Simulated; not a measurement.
# PBO4La2Sb2, PBE: a self-consistent calculation at fixed positions

Program: an electronic-structure code (development build), plane waves with its own PAW datasets. The cell is a stack of two films. It was generated, and needn't be a real material.

## Input

Lengths are in Å, energies in eV and positions fractional. Keys for the starting density, mixing and convergence are left out.

```yaml
crystal:
  lattice:
    - [4.50323, -0.03184, 0.042307]
    - [2.223282, 3.948281, 0.03226]
    - [0.111678, 0.032947, 11.941251]
  atoms:
    - { symbol: P, position: [0.071659, 0.438702, 0.251616] }
    - { symbol: B, position: [0.375401, 0.789921, 0.166431] }
    - { symbol: O, position: [0.501308, 0.814712, 0.061799] }
    - { symbol: O, position: [0.275936, 0.512886, 0.164065] }
    - { symbol: O, position: [0.065388, 0.083716, 0.191622] }
    - { symbol: O, position: [0.645376, 0.707323, 0.238535] }
    - { symbol: La, position: [0.174501, 0.665841, 0.557378] }
    - { symbol: La, position: [0.493326, 0.986121, 0.900357] }
    - { symbol: Sb, position: [0.535705, 0.961223, 0.403697] }
    - { symbol: Sb, position: [0.872303, 0.306093, 0.741509] }
kpoints:
  mp_grid: { grid: [5, 5, 2], shift: [0.0, 0.0, 0.0] }
magnetization:
  spin_polarized: false
scf:
  occupations: { method: fermi_dirac }
  lower_state_search: "off"
hamiltonian:
  pseudopotentials: { kind: paw }
  xc: pbe
basis:
  ecutwfc: 420
```

## Result

- Free energy: -28654.8771 eV per cell, -2865.4877 eV per atom (its zero depends on the PAW datasets)
- Energy extrapolated to zero smearing: -28654.8188 eV per cell
- Valence electrons: 84
- k-points at the start of the run: 26
- Spin: not polarised

Electrons near each atom are the smooth valence density's integral over a sphere (radii in Å: P 1.39, B 1.15, O 0.95, La 1.40, Sb 1.40). The spheres may overlap, only waves up to 11 Å⁻¹ are summed, and the values aren't ionic charges.

| Atom | Electrons |
|---|---|
| P 1 | 6.78 |
| B 2 | 5.61 |
| O 3 | 5.92 |
| O 4 | 5.99 |
| O 5 | 5.87 |
| O 6 | 5.98 |
| La 7 | 8.18 |
| La 8 | 8.35 |
| Sb 9 | 13.14 |
| Sb 10 | 13.23 |

Long-wave Fourier components of the smooth valence density, as its integral over the cell times exp(-iG·r), in electrons:

| h k l | d, Å | Re | Im |
|---|---|---|---|
| 0 0 1 | 11.940 | -1.52 | -9.99 |
| 0 0 2 | 5.970 | -12.8 | -2.44 |
| 0 0 3 | 3.980 | -10.6 | -6.15 |
| 0 1 0 | 3.964 | 7.79 | 6.01 |
| 1 0 0 | 3.939 | -9.39 | -0.42 |
| 1 1 0 | 3.891 | -11.0 | -15.1 |
| 0 1 1 | 3.768 | 14.3 | -5.39 |
| 1 0 1 | 3.756 | -11.8 | 9.54 |
| 0 1 -1 | 3.756 | -14.3 | 3.68 |
| 1 0 -1 | 3.726 | 5.36 | -12.2 |
| 1 1 1 | 3.721 | 3.03 | 1.32 |
| 1 1 -1 | 3.679 | -0.71 | -18.1 |
| 0 1 2 | 3.311 | 12.5 | 28.3 |
| 1 0 2 | 3.309 | -24.0 | -20.7 |

This state isn't known to be the ground state.
